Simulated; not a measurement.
# Sb2Fe2Li4O4, a composed functional: a self-consistent calculation at fixed positions

Program: an electronic-structure code (development build), plane waves with its own PAW datasets. The cell is a known structure type with other elements put in, at an estimated volume. It was generated, and needn't be a real material.

## Input

Lengths are in Å, energies in eV and positions fractional. Keys for the starting density, mixing and convergence are left out.

```yaml
crystal:
  lattice:
    - [0.0, 5.057404, 0.0]
    - [6.07281, -2.528702, 0.0]
    - [1.346775, 0.0, -5.443308]
  atoms:
    - { symbol: Sb, position: [0.18497, 0.0, 0.75] }
    - { symbol: Sb, position: [0.81503, 0.0, 0.25] }
    - { symbol: Fe, position: [0.5, 0.5, 0.0] }
    - { symbol: Fe, position: [0.0, 0.5, 0.5] }
    - { symbol: Li, position: [0.7438, 0.3928, 0.8171] }
    - { symbol: Li, position: [0.351, 0.6072, 0.6829] }
    - { symbol: Li, position: [0.2562, 0.6072, 0.1829] }
    - { symbol: Li, position: [0.649, 0.3928, 0.3171] }
    - { symbol: O, position: [0.1858, 0.1958, 0.0325] }
    - { symbol: O, position: [0.99, 0.8042, 0.4675] }
    - { symbol: O, position: [0.8142, 0.8042, 0.9675] }
    - { symbol: O, position: [0.01, 0.1958, 0.5325] }
kpoints:
  mp_grid: { grid: [4, 3, 4], shift: [0.5, 0.5, 0.5] }
magnetization:
  spin_polarized: false
scf:
  occupations: { method: fermi_dirac }
  lower_state_search: "off"
hamiltonian:
  pseudopotentials: { kind: paw }
  xc: { exchange: r2scan, correlation: pbe }
basis:
  ecutwfc: 500
```

## Result

- Free energy: -25051.7878 eV per cell, -2087.6490 eV per atom (its zero depends on the PAW datasets)
- Energy extrapolated to zero smearing: -25051.5963 eV per cell
- Valence electrons: 98
- k-points at the start of the run: 24
- Spin: not polarised

Electrons near each atom are the smooth valence density's integral over a sphere (radii in Å: Sb 1.40, Fe 1.40, Li 1.40, O 0.95). The spheres may overlap, only waves up to 11 Å⁻¹ are summed, and the values aren't ionic charges.

| Atom | Electrons |
|---|---|
| Sb 1 | 13.16 |
| Sb 2 | 13.16 |
| Fe 3 | 16.03 |
| Fe 4 | 16.03 |
| Li 5 | 3.52 |
| Li 6 | 3.52 |
| Li 7 | 3.52 |
| Li 8 | 3.52 |
| O 9 | 5.72 |
| O 10 | 5.72 |
| O 11 | 5.72 |
| O 12 | 5.72 |

Long-wave Fourier components of the smooth valence density, as its integral over the cell times exp(-iG·r), in electrons:

| h k l | d, Å | Re | Im |
|---|---|---|---|
| 0 1 0 | 5.895 | -4.45 | 0.00 |
| 1 0 0 | 4.648 | 20.9 | 0.00 |
| 1 -1 0 | 4.648 | 20.9 | 0.00 |
| 1 0 1 | 3.712 | -14.2 | 0.00 |
| 1 -1 -1 | 3.712 | 14.2 | 0.00 |
| 1 0 -1 | 3.380 | -44.6 | 0.00 |
| 1 -1 1 | 3.380 | 44.6 | 0.00 |
| 1 1 0 | 3.103 | 9.00 | 0.00 |
| 1 -2 0 | 3.103 | 9.00 | 0.00 |
| 0 2 0 | 2.947 | 28.4 | 0.00 |
| 1 1 1 | 2.947 | 31.7 | 0.00 |
| 1 -2 -1 | 2.947 | -31.7 | 0.00 |
| 0 1 2 | 2.733 | -32.5 | 0.00 |
| 0 0 2 | 2.722 | 15.9 | 0.00 |

This state isn't known to be the ground state.
